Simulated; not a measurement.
# Cd6Lu2, PBE: a self-consistent calculation at fixed positions

Program: an electronic-structure code (development build), plane waves with its own PAW datasets. The cell matches entry 1524111 of the Crystallography Open Database, at 0.987 times its volume per atom.

## Input

Lengths are in Å, energies in eV and positions fractional. Keys for the starting density, mixing and convergence are left out.

```yaml
crystal:
  lattice:
    - [3.554624, 5.235852, 0.0]
    - [3.554624, -5.235852, 0.0]
    - [0.0, 0.0, -4.750452]
  atoms:
    - { symbol: Cd, position: [0.3079, 0.1179, 0.75] }
    - { symbol: Cd, position: [0.6921, 0.8821, 0.25] }
    - { symbol: Cd, position: [0.1179, 0.3079, 0.25] }
    - { symbol: Cd, position: [0.8821, 0.6921, 0.75] }
    - { symbol: Lu, position: [0.3679, 0.6321, 0.75] }
    - { symbol: Lu, position: [0.6321, 0.3679, 0.25] }
    - { symbol: Cd, position: [0.8249, 0.1751, 0.75] }
    - { symbol: Cd, position: [0.1751, 0.8249, 0.25] }
kpoints:
  mp_grid: { grid: [3, 3, 4], shift: [0.0, 0.0, 0.5] }
magnetization:
  spin_polarized: false
scf:
  occupations: { method: fermi_dirac }
  lower_state_search: "off"
hamiltonian:
  pseudopotentials: { kind: paw }
  xc: pbe
basis:
  ecutwfc: 420
```

## Result

- Free energy: -78993.3370 eV per cell, -9874.1671 eV per atom (its zero depends on the PAW datasets)
- Energy extrapolated to zero smearing: -78993.2695 eV per cell
- Valence electrons: 170
- k-points at the start of the run: 8
- Spin: not polarised

Electrons near each atom are the smooth valence density's integral over a sphere (radii in Å: Cd 1.40, Lu 1.40). The spheres may overlap, only waves up to 11 Å⁻¹ are summed, and the values aren't ionic charges.

| Atom | Electrons |
|---|---|
| Cd 1 | 18.84 |
| Cd 2 | 18.84 |
| Cd 3 | 18.84 |
| Cd 4 | 18.84 |
| Lu 5 | 22.82 |
| Lu 6 | 22.82 |
| Cd 7 | 18.82 |
| Cd 8 | 18.82 |

Long-wave Fourier components of the smooth valence density, as its integral over the cell times exp(-iG·r), in electrons:

| h k l | d, Å | Re | Im |
|---|---|---|---|
| 1 0 0 | 5.882 | -0.23 | 0.00 |
| 0 1 0 | 5.882 | -0.23 | 0.00 |
| 1 -1 0 | 5.236 | 1.25 | 0.00 |
| 0 1 1 | 3.696 | -8.92 | 0.00 |
| 0 1 -1 | 3.696 | 8.92 | 0.00 |
| 1 0 1 | 3.696 | 8.92 | 0.00 |
| 1 0 -1 | 3.696 | -8.92 | 0.00 |
| 1 1 0 | 3.555 | 14.0 | 0.00 |
| 1 -1 1 | 3.518 | -5.86 | 0.00 |
| 1 -1 -1 | 3.518 | 5.86 | 0.00 |
| 1 -2 0 | 3.133 | -2.36 | 0.00 |
| 2 -1 0 | 3.133 | -2.36 | 0.00 |
| 2 0 0 | 2.941 | -36.1 | 0.00 |
| 0 2 0 | 2.941 | -36.1 | 0.00 |

This state isn't known to be the ground state.
